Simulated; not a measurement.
# Sb2Pr4, PBE: a self-consistent calculation at fixed positions

Program: an electronic-structure code (development build), plane waves with its own PAW datasets. The cell is a known structure type with other elements put in, then strained and with its atoms displaced. It was generated, and needn't be a real material.

## Input

Lengths are in Å, energies in eV and positions fractional. Keys for the starting density, mixing and convergence are left out.

```yaml
crystal:
  lattice:
    - [2.855661, 4.957387, 0.124528]
    - [-2.92411, 4.996905, 0.131651]
    - [-0.008873, 0.184227, 6.867799]
  atoms:
    - { symbol: Sb, position: [0.290001, 0.369586, 0.259092] }
    - { symbol: Sb, position: [0.66319, 0.701386, 0.765551] }
    - { symbol: Pr, position: [0.31671, 0.37068, 0.772468] }
    - { symbol: Pr, position: [0.696338, 0.655179, 0.248841] }
    - { symbol: Pr, position: [0.998115, 0.969658, 0.024918] }
    - { symbol: Pr, position: [0.965406, 0.052839, 0.490329] }
kpoints:
  mp_grid: { grid: [4, 4, 3], shift: [0.0, 0.0, 0.5] }
magnetization:
  spin_polarized: false
scf:
  occupations: { method: fermi_dirac }
  lower_state_search: "off"
hamiltonian:
  pseudopotentials: { kind: paw }
  xc: pbe
basis:
  ecutwfc: 420
```

## Result

- Free energy: -40708.7512 eV per cell, -6784.7919 eV per atom (its zero depends on the PAW datasets)
- Energy extrapolated to zero smearing: -40707.8422 eV per cell
- Valence electrons: 82
- k-points at the start of the run: 26
- Spin: not polarised

Electrons near each atom are the smooth valence density's integral over a sphere (radii in Å: Sb 1.40, Pr 1.40). The spheres may overlap, only waves up to 11 Å⁻¹ are summed, and the values aren't ionic charges.

| Atom | Electrons |
|---|---|
| Sb 1 | 13.14 |
| Sb 2 | 13.09 |
| Pr 3 | 10.41 |
| Pr 4 | 10.47 |
| Pr 5 | 10.48 |
| Pr 6 | 10.45 |

Long-wave Fourier components of the smooth valence density, as its integral over the cell times exp(-iG·r), in electrons:

| h k l | d, Å | Re | Im |
|---|---|---|---|
| 0 0 1 | 6.861 | 2.05 | -2.54 |
| 0 1 0 | 5.027 | -5.70 | 2.43 |
| 1 1 0 | 4.972 | -5.34 | 3.04 |
| 1 0 0 | 4.967 | 2.20 | 1.05 |
| 1 1 1 | 4.130 | 3.07 | 0.86 |
| 0 1 1 | 4.111 | -6.74 | 6.46 |
| 1 0 1 | 4.071 | -6.04 | -6.38 |
| 0 1 -1 | 4.001 | 5.78 | 3.19 |
| 1 0 -1 | 3.977 | 4.59 | 4.21 |
| 1 1 -1 | 3.929 | -5.24 | 3.36 |
| 0 0 2 | 3.430 | -19.8 | 3.57 |
| 1 1 2 | 2.895 | 24.7 | -3.98 |
| 1 2 0 | 2.892 | 36.2 | -7.39 |
| 1 -1 0 | 2.890 | 35.7 | 8.37 |

This state isn't known to be the ground state.
